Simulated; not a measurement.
# H6Lu6Ru2, a composed functional: a self-consistent calculation at fixed positions

Program: an electronic-structure code (development build), plane waves with its own PAW datasets. The cell is a known structure type with other elements put in, at an estimated volume. It was generated, and needn't be a real material.

## Input

Lengths are in Å, energies in eV and positions fractional. Keys for the starting density, mixing and convergence are left out.

```yaml
crystal:
  lattice:
    - [2.500191, 2.516012, 0.0]
    - [2.500191, -2.516012, 0.0]
    - [0.0, 0.0, -15.740456]
  atoms:
    - { symbol: H, position: [0.595, 0.405, 0.75] }
    - { symbol: H, position: [0.405, 0.595, 0.25] }
    - { symbol: Lu, position: [0.58557, 0.41443, 0.60394] }
    - { symbol: Lu, position: [0.41443, 0.58557, 0.10394] }
    - { symbol: Lu, position: [0.41443, 0.58557, 0.39606] }
    - { symbol: Lu, position: [0.58557, 0.41443, 0.89606] }
    - { symbol: H, position: [0.0959, 0.9041, 0.5871] }
    - { symbol: H, position: [0.9041, 0.0959, 0.0871] }
    - { symbol: H, position: [0.9041, 0.0959, 0.4129] }
    - { symbol: H, position: [0.0959, 0.9041, 0.9129] }
    - { symbol: Ru, position: [0.0, 0.0, 0.5] }
    - { symbol: Ru, position: [0.0, 0.0, 0.0] }
    - { symbol: Lu, position: [0.09165, 0.90835, 0.75] }
    - { symbol: Lu, position: [0.90835, 0.09165, 0.25] }
kpoints:
  mp_grid: { grid: [5, 5, 2], shift: [0.0, 0.0, 0.5] }
magnetization:
  spin_polarized: false
scf:
  occupations: { method: fermi_dirac, width: 0.0283 }
  lower_state_search: "off"
hamiltonian:
  pseudopotentials: { kind: paw }
  xc: { exchange: r2scan, correlation: pbe }
basis:
  ecutwfc: 500
```

## Result

- Free energy: -100327.1002 eV per cell, -7166.2214 eV per atom (its zero depends on the PAW datasets)
- Energy extrapolated to zero smearing: -100327.0906 eV per cell
- Valence electrons: 188
- k-points at the start of the run: 9
- Spin: not polarised

Electrons near each atom are the smooth valence density's integral over a sphere (radii in Å: H 0.66, Lu 1.40, Ru 1.40). The spheres may overlap, only waves up to 11 Å⁻¹ are summed, and the values aren't ionic charges.

| Atom | Electrons |
|---|---|
| H 1 | 0.63 |
| H 2 | 0.63 |
| Lu 3 | 22.95 |
| Lu 4 | 22.95 |
| Lu 5 | 22.95 |
| Lu 6 | 22.95 |
| H 7 | 0.84 |
| H 8 | 0.84 |
| H 9 | 0.84 |
| H 10 | 0.84 |
| Ru 11 | 15.80 |
| Ru 12 | 15.80 |
| Lu 13 | 22.91 |
| Lu 14 | 22.91 |

Long-wave Fourier components of the smooth valence density, as its integral over the cell times exp(-iG·r), in electrons:

| h k l | d, Å | Re | Im |
|---|---|---|---|
| 0 0 2 | 7.870 | 7.25 | 0.00 |
| 0 0 4 | 3.935 | -4.71 | 0.00 |
| 0 1 0 | 3.547 | -9.53 | 0.00 |
| 1 0 0 | 3.547 | -9.53 | 0.00 |
| 0 1 1 | 3.460 | 2.86 | 0.00 |
| 0 1 -1 | 3.460 | -2.86 | 0.00 |
| 1 0 1 | 3.460 | -2.86 | 0.00 |
| 1 0 -1 | 3.460 | 2.86 | 0.00 |
| 0 1 2 | 3.234 | -23.1 | 0.00 |
| 0 1 -2 | 3.234 | -23.1 | 0.00 |
| 1 0 2 | 3.234 | -23.1 | 0.00 |
| 1 0 -2 | 3.234 | -23.1 | 0.00 |
| 0 1 3 | 2.938 | 48.4 | 0.00 |
| 0 1 -3 | 2.938 | -48.4 | 0.00 |

This state isn't known to be the ground state.
